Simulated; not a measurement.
# TiCs2Cl6, PBE: a self-consistent calculation at fixed positions

Program: an electronic-structure code (development build), plane waves with its own PAW datasets. The cell matches entry 1010194 of the Crystallography Open Database, at 0.989 times its volume per atom.

## Input

Lengths are in Å, energies in eV and positions fractional. Keys for the starting density, mixing and convergence are left out.

```yaml
crystal:
  lattice:
    - [0.0, 5.089921, 5.089921]
    - [5.089921, 0.0, 5.089921]
    - [5.089921, 5.089921, 0.0]
  atoms:
    - { symbol: Ti, position: [0.0, 0.0, 0.0] }
    - { symbol: Cs, position: [0.25, 0.25, 0.25] }
    - { symbol: Cs, position: [0.75, 0.75, 0.75] }
    - { symbol: Cl, position: [0.77, 0.23, 0.23] }
    - { symbol: Cl, position: [0.23, 0.77, 0.23] }
    - { symbol: Cl, position: [0.23, 0.77, 0.77] }
    - { symbol: Cl, position: [0.77, 0.23, 0.77] }
    - { symbol: Cl, position: [0.23, 0.23, 0.77] }
    - { symbol: Cl, position: [0.77, 0.77, 0.23] }
kpoints:
  mp_grid: { grid: [3, 3, 3], shift: [0.0, 0.0, 0.0] }
magnetization:
  spin_polarized: false
scf:
  occupations: { method: fermi_dirac }
  lower_state_search: "off"
hamiltonian:
  pseudopotentials: { kind: paw }
  xc: pbe
basis:
  ecutwfc: 420
```

## Result

- Free energy: -20334.8324 eV per cell, -2259.4258 eV per atom (its zero depends on the PAW datasets)
- Energy extrapolated to zero smearing: -20334.8324 eV per cell
- Valence electrons: 72
- k-points at the start of the run: 4
- Spin: not polarised

Electrons near each atom are the smooth valence density's integral over a sphere (radii in Å: Ti 1.40, Cs 1.40, Cl 1.28). The spheres may overlap, only waves up to 11 Å⁻¹ are summed, and the values aren't ionic charges.

| Atom | Electrons |
|---|---|
| Ti 1 | 11.09 |
| Cs 2 | 6.69 |
| Cs 3 | 6.69 |
| Cl 4 | 6.24 |
| Cl 5 | 6.24 |
| Cl 6 | 6.24 |
| Cl 7 | 6.24 |
| Cl 8 | 6.24 |
| Cl 9 | 6.24 |

Long-wave Fourier components of the smooth valence density, as its integral over the cell times exp(-iG·r), in electrons:

| h k l | d, Å | Re | Im |
|---|---|---|---|
| 0 0 1 | 5.877 | 14.5 | 0.00 |
| 0 1 0 | 5.877 | 14.5 | 0.00 |
| 1 0 0 | 5.877 | 14.5 | 0.00 |
| 1 1 1 | 5.877 | 14.5 | 0.00 |
| 0 1 1 | 5.090 | 9.32 | 0.00 |
| 1 0 1 | 5.090 | 9.32 | 0.00 |
| 1 1 0 | 5.090 | 9.32 | 0.00 |
| 0 1 -1 | 3.599 | 8.04 | 0.00 |
| 1 0 -1 | 3.599 | 8.04 | 0.00 |
| 1 1 2 | 3.599 | 8.04 | 0.00 |
| 1 2 1 | 3.599 | 8.04 | 0.00 |
| 1 -1 0 | 3.599 | 8.04 | 0.00 |
| 2 1 1 | 3.599 | 8.04 | 0.00 |
| 0 1 2 | 3.069 | 6.36 | 0.00 |

This state isn't known to be the ground state.
